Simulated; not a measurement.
# Y2Al3Si2PtF6Zn, r2SCAN: a self-consistent calculation at fixed positions

Program: an electronic-structure code (development build), plane waves with its own PAW datasets. The cell is a stack of two films. It was generated, and needn't be a real material.

## Input

Lengths are in Å, energies in eV and positions fractional. Keys for the starting density, mixing and convergence are left out.

```yaml
crystal:
  lattice:
    - [5.084829, -0.047769, 0.093331]
    - [-1.891536, -3.944633, -0.087922]
    - [0.20993, 0.15342, 11.638867]
  atoms:
    - { symbol: "Y", position: [0.864719, 0.642675, 0.325088] }
    - { symbol: "Y", position: [0.294327, 0.360664, 0.138445] }
    - { symbol: Al, position: [0.332205, 0.3594, 0.435533] }
    - { symbol: Al, position: [0.88793, 0.640051, 0.03941] }
    - { symbol: Al, position: [0.724415, 0.074999, 0.516028] }
    - { symbol: Si, position: [0.786892, 0.070274, 0.160163] }
    - { symbol: Si, position: [0.457492, 0.934232, 0.3035] }
    - { symbol: Pt, position: [0.949973, 0.98768, 0.713048] }
    - { symbol: F, position: [0.636867, 0.752104, 0.605775] }
    - { symbol: F, position: [0.965318, 0.320077, 0.591707] }
    - { symbol: F, position: [0.19788, 0.966381, 0.597404] }
    - { symbol: F, position: [0.2301, 0.286768, 0.818875] }
    - { symbol: F, position: [0.885098, 0.700176, 0.822461] }
    - { symbol: F, position: [0.718568, 0.081987, 0.826917] }
    - { symbol: Zn, position: [0.652369, 0.333873, 0.92463] }
kpoints:
  mp_grid: { grid: [4, 5, 2], shift: [0.0, 0.0, 0.0] }
magnetization:
  spin_polarized: false
scf:
  occupations: { method: fermi_dirac }
  lower_state_search: "off"
hamiltonian:
  pseudopotentials: { kind: paw }
  xc: r2scan
basis:
  ecutwfc: 500
```

## Result

- Free energy: -31331.7365 eV per cell, -2088.7824 eV per atom (its zero depends on the PAW datasets)
- Energy extrapolated to zero smearing: -31331.6519 eV per cell
- Valence electrons: 111
- k-points at the start of the run: 22
- Spin: not polarised

Electrons near each atom are the smooth valence density's integral over a sphere (radii in Å: Y 1.40, Al 1.40, Si 1.40, Pt 1.40, F 0.96, Zn 1.40). The spheres may overlap, only waves up to 11 Å⁻¹ are summed, and the values aren't ionic charges.

| Atom | Electrons |
|---|---|
| Y 1 | 9.08 |
| Y 2 | 9.12 |
| Al 3 | 2.01 |
| Al 4 | 2.64 |
| Al 5 | 4.69 |
| Si 6 | 3.81 |
| Si 7 | 3.64 |
| Pt 8 | 18.32 |
| F 9 | 6.87 |
| F 10 | 6.92 |
| F 11 | 6.82 |
| F 12 | 6.74 |
| F 13 | 6.95 |
| F 14 | 6.94 |
| Zn 15 | 12.47 |

Long-wave Fourier components of the smooth valence density, as its integral over the cell times exp(-iG·r), in electrons:

| h k l | d, Å | Re | Im |
|---|---|---|---|
| 0 0 1 | 11.630 | -1.05 | 27.4 |
| 0 0 2 | 5.815 | -18.3 | -3.24 |
| 1 0 0 | 4.605 | 17.4 | 17.9 |
| 1 0 1 | 4.313 | -21.4 | 17.7 |
| 1 0 -1 | 4.250 | 0.38 | -11.3 |
| 0 1 0 | 3.961 | 7.91 | -8.93 |
| 1 -1 0 | 3.938 | 20.0 | -3.58 |
| 0 0 3 | 3.877 | -2.85 | 9.76 |
| 1 -1 1 | 3.782 | -6.23 | 4.73 |
| 0 1 -1 | 3.781 | -15.0 | -32.5 |
| 0 1 1 | 3.719 | -5.58 | 3.89 |
| 1 -1 -1 | 3.680 | 1.42 | -17.1 |
| 1 0 2 | 3.648 | -29.8 | -9.06 |
| 1 0 -2 | 3.573 | -0.37 | 4.43 |

This state isn't known to be the ground state.
